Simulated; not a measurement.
# Ag4La2, r2SCAN: a self-consistent calculation at fixed positions

Program: an electronic-structure code (development build), plane waves with its own PAW datasets. The cell is a known structure type with other elements put in, at an estimated volume. It was generated, and needn't be a real material.

## Input

Lengths are in Å, energies in eV and positions fractional. Keys for the starting density, mixing and convergence are left out.

```yaml
crystal:
  lattice:
    - [0.0, 4.009805, 4.009805]
    - [4.009805, 0.0, 4.009805]
    - [4.009805, 4.009805, 0.0]
  atoms:
    - { symbol: Ag, position: [0.625, 0.625, 0.625] }
    - { symbol: Ag, position: [0.125, 0.625, 0.625] }
    - { symbol: Ag, position: [0.625, 0.625, 0.125] }
    - { symbol: Ag, position: [0.625, 0.125, 0.625] }
    - { symbol: La, position: [0.0, 0.0, 0.0] }
    - { symbol: La, position: [0.25, 0.25, 0.25] }
kpoints:
  mp_grid: { grid: [4, 4, 4], shift: [0.0, 0.0, 0.0] }
magnetization:
  spin_polarized: false
scf:
  occupations: { method: fermi_dirac, width: 0.0155 }
  lower_state_search: "off"
hamiltonian:
  pseudopotentials: { kind: paw }
  xc: r2scan
basis:
  ecutwfc: 500
```

## Result

- Free energy: -42945.8842 eV per cell, -7157.6474 eV per atom (its zero depends on the PAW datasets)
- Energy extrapolated to zero smearing: -42945.8800 eV per cell
- Valence electrons: 98
- k-points at the start of the run: 8
- Spin: not polarised

Electrons near each atom are the smooth valence density's integral over a sphere (radii in Å: Ag 1.40, La 1.40). The spheres may overlap, only waves up to 11 Å⁻¹ are summed, and the values aren't ionic charges.

| Atom | Electrons |
|---|---|
| Ag 1 | 18.21 |
| Ag 2 | 18.21 |
| Ag 3 | 18.21 |
| Ag 4 | 18.21 |
| La 5 | 8.26 |
| La 6 | 8.26 |

Long-wave Fourier components of the smooth valence density, as its integral over the cell times exp(-iG·r), in electrons:

| h k l | d, Å | Re | Im |
|---|---|---|---|
| 0 0 1 | 4.630 | -15.6 | 15.6 |
| 0 1 0 | 4.630 | -15.6 | 15.6 |
| 1 0 0 | 4.630 | -15.6 | 15.6 |
| 1 1 1 | 4.630 | -15.6 | -15.6 |
| 0 1 -1 | 2.835 | 7.08 | 0.00 |
| 1 0 -1 | 2.835 | 7.08 | 0.00 |
| 1 1 2 | 2.835 | 7.08 | 0.00 |
| 1 2 1 | 2.835 | 7.08 | 0.00 |
| 1 -1 0 | 2.835 | 7.08 | 0.00 |
| 2 1 1 | 2.835 | 7.08 | 0.00 |
| 0 1 2 | 2.418 | 17.3 | 17.3 |
| 0 2 1 | 2.418 | 17.3 | 17.3 |
| 1 0 2 | 2.418 | 17.3 | 17.3 |
| 1 1 -1 | 2.418 | 17.3 | -17.3 |

This state isn't known to be the ground state.
